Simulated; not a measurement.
# Fe6S8, a composed functional: a self-consistent calculation at fixed positions

Program: an electronic-structure code (development build), plane waves with its own PAW datasets. The cell matches entry 9000123 of the Crystallography Open Database, at 1.016 times its volume per atom.

## Input

Lengths are in Å, energies in eV and positions fractional. Keys for the starting density, mixing and convergence are left out.

```yaml
crystal:
  lattice:
    - [0.0, 4.964209, 4.964209]
    - [4.964209, 0.0, 4.964209]
    - [4.964209, 4.964209, 0.0]
  atoms:
    - { symbol: Fe, position: [0.125, 0.125, 0.125] }
    - { symbol: Fe, position: [0.875, 0.875, 0.875] }
    - { symbol: Fe, position: [0.5, 0.5, 0.5] }
    - { symbol: Fe, position: [0.0, 0.5, 0.5] }
    - { symbol: Fe, position: [0.5, 0.5, 0.0] }
    - { symbol: Fe, position: [0.5, 0.0, 0.5] }
    - { symbol: S, position: [0.2505, 0.2505, 0.2505] }
    - { symbol: S, position: [0.2515, 0.7495, 0.7495] }
    - { symbol: S, position: [0.2505, 0.2505, 0.7485] }
    - { symbol: S, position: [0.7495, 0.2515, 0.7495] }
    - { symbol: S, position: [0.7485, 0.2505, 0.2505] }
    - { symbol: S, position: [0.7495, 0.7495, 0.7495] }
    - { symbol: S, position: [0.2505, 0.7485, 0.2505] }
    - { symbol: S, position: [0.7495, 0.7495, 0.2515] }
kpoints:
  mp_grid: { grid: [3, 3, 3], shift: [0.0, 0.0, 0.0] }
magnetization:
  spin_polarized: false
scf:
  occupations: { method: fermi_dirac, width: 0.1052 }
  lower_state_search: "off"
hamiltonian:
  pseudopotentials: { kind: paw }
  xc:
    exchange: { pbe: { weight: 1.0, kappa: 0.938, mu: 0.2716 } }
    correlation: pbe
basis:
  ecutwfc: 420
```

## Result

- Free energy: -34312.8288 eV per cell, -2450.9163 eV per atom (its zero depends on the PAW datasets)
- Energy extrapolated to zero smearing: -34312.4140 eV per cell
- Valence electrons: 144
- k-points at the start of the run: 4
- Spin: not polarised

Electrons near each atom are the smooth valence density's integral over a sphere (radii in Å: Fe 1.40, S 1.32). The spheres may overlap, only waves up to 11 Å⁻¹ are summed, and the values aren't ionic charges.

| Atom | Electrons |
|---|---|
| Fe 1 | 16.24 |
| Fe 2 | 16.24 |
| Fe 3 | 15.47 |
| Fe 4 | 15.47 |
| Fe 5 | 15.47 |
| Fe 6 | 15.47 |
| S 7 | 5.36 |
| S 8 | 5.36 |
| S 9 | 5.36 |
| S 10 | 5.36 |
| S 11 | 5.36 |
| S 12 | 5.36 |
| S 13 | 5.36 |
| S 14 | 5.36 |

Long-wave Fourier components of the smooth valence density, as its integral over the cell times exp(-iG·r), in electrons:

| h k l | d, Å | Re | Im |
|---|---|---|---|
| 0 0 1 | 5.732 | -8.57 | 0.00 |
| 0 1 0 | 5.732 | -8.57 | 0.00 |
| 1 0 0 | 5.732 | -8.57 | 0.00 |
| 1 1 1 | 5.732 | 8.57 | 0.00 |
| 0 1 -1 | 3.510 | 24.6 | 0.00 |
| 1 0 -1 | 3.510 | 24.6 | 0.00 |
| 1 1 2 | 3.510 | -24.6 | 0.00 |
| 1 2 1 | 3.510 | -24.6 | 0.00 |
| 1 -1 0 | 3.510 | 24.6 | 0.00 |
| 2 1 1 | 3.510 | -24.6 | 0.00 |
| 0 1 2 | 2.994 | -38.9 | 0.00 |
| 0 2 1 | 2.994 | -38.9 | 0.00 |
| 1 0 2 | 2.994 | -38.9 | 0.00 |
| 1 1 -1 | 2.994 | 38.9 | 0.00 |

This state isn't known to be the ground state.
